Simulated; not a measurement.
# Sr3As3Na3, HSE06: a self-consistent calculation at fixed positions

Program: an electronic-structure code (development build), plane waves with its own PAW datasets. The cell is strained, with displaced atoms. It was generated, and needn't be a real material.

## Input

Lengths are in Å, energies in eV and positions fractional. Keys for the starting density, mixing and convergence are left out.

```yaml
crystal:
  lattice:
    - [3.973734, 7.171434, 0.067366]
    - [-3.883666, 7.119433, -0.080076]
    - [0.086348, -0.004298, 4.402411]
  atoms:
    - { symbol: Sr, position: [0.600053, 0.411338, 0.539609] }
    - { symbol: Sr, position: [0.44794, 0.985541, 0.475476] }
    - { symbol: Sr, position: [0.002391, 0.575923, 0.489054] }
    - { symbol: As, position: [0.99231, 0.023998, 0.524348] }
    - { symbol: As, position: [0.327421, 0.341747, 0.004639] }
    - { symbol: As, position: [0.653944, 0.637252, 0.981265] }
    - { symbol: Na, position: [0.23798, 0.761621, 0.013067] }
    - { symbol: Na, position: [0.766192, 0.98306, 0.020373] }
    - { symbol: Na, position: [0.003769, 0.249776, 0.040137] }
kpoints:
  mp_grid: { grid: [2, 2, 2], shift: [0, 0, 0] }
magnetization:
  spin_polarized: false
scf:
  occupations: { method: fermi_dirac, width: 0.0108 }
hamiltonian:
  pseudopotentials: { kind: paw }
  xc: hse06
basis:
  ecutwfc: 420
```

## Result

The hybrid ran on the mesh above. Its free energy and density were then corrected to a 3×3×4 mesh, by adding the change that a PBE run showed between the two meshes.

- Free energy: -29679.7573 eV per cell, -3297.7508 eV per atom (its zero depends on the PAW datasets)
- Valence electrons: 102
- k-points at the start of the run: 8
- Spin: not polarised

Electrons near each atom are the smooth valence density's integral over a sphere (radii in Å: Sr 1.40, As 1.40, Na 1.40). The spheres may overlap, only waves up to 11 Å⁻¹ are summed, and the values aren't ionic charges.

| Atom | Electrons |
|---|---|
| Sr 1 | 8.06 |
| Sr 2 | 7.99 |
| Sr 3 | 8.00 |
| As 4 | 14.02 |
| As 5 | 14.03 |
| As 6 | 14.11 |
| Na 7 | 8.34 |
| Na 8 | 8.33 |
| Na 9 | 8.38 |

Long-wave Fourier components of the smooth valence density, as the integral over the cell of the density times exp(-iG·r), in electrons:

| h k l | d, Å | Re | Im |
|---|---|---|---|
| 1 1 0 | 7.145 | 5.06 | -2.78 |
| 1 0 0 | 6.920 | 3.01 | 1.67 |
| 0 1 0 | 6.845 | -0.17 | -2.23 |
| 0 0 1 | 4.400 | 15.6 | -0.29 |
| 2 1 0 | 4.096 | 23.0 | 0.91 |
| 1 2 0 | 4.049 | 19.7 | 5.30 |
| 1 -1 0 | 3.926 | 20.8 | 5.89 |
| 1 0 1 | 3.769 | -13.3 | -4.44 |
| 0 1 -1 | 3.761 | -12.1 | 3.18 |
| 1 1 -1 | 3.750 | -9.16 | -3.28 |
| 1 1 1 | 3.743 | -7.43 | 3.90 |
| 1 0 -1 | 3.659 | -8.41 | -1.38 |
| 0 1 1 | 3.644 | -14.1 | -0.13 |
| 2 2 0 | 3.572 | 0.54 | -7.26 |

This state isn't known to be the ground state.
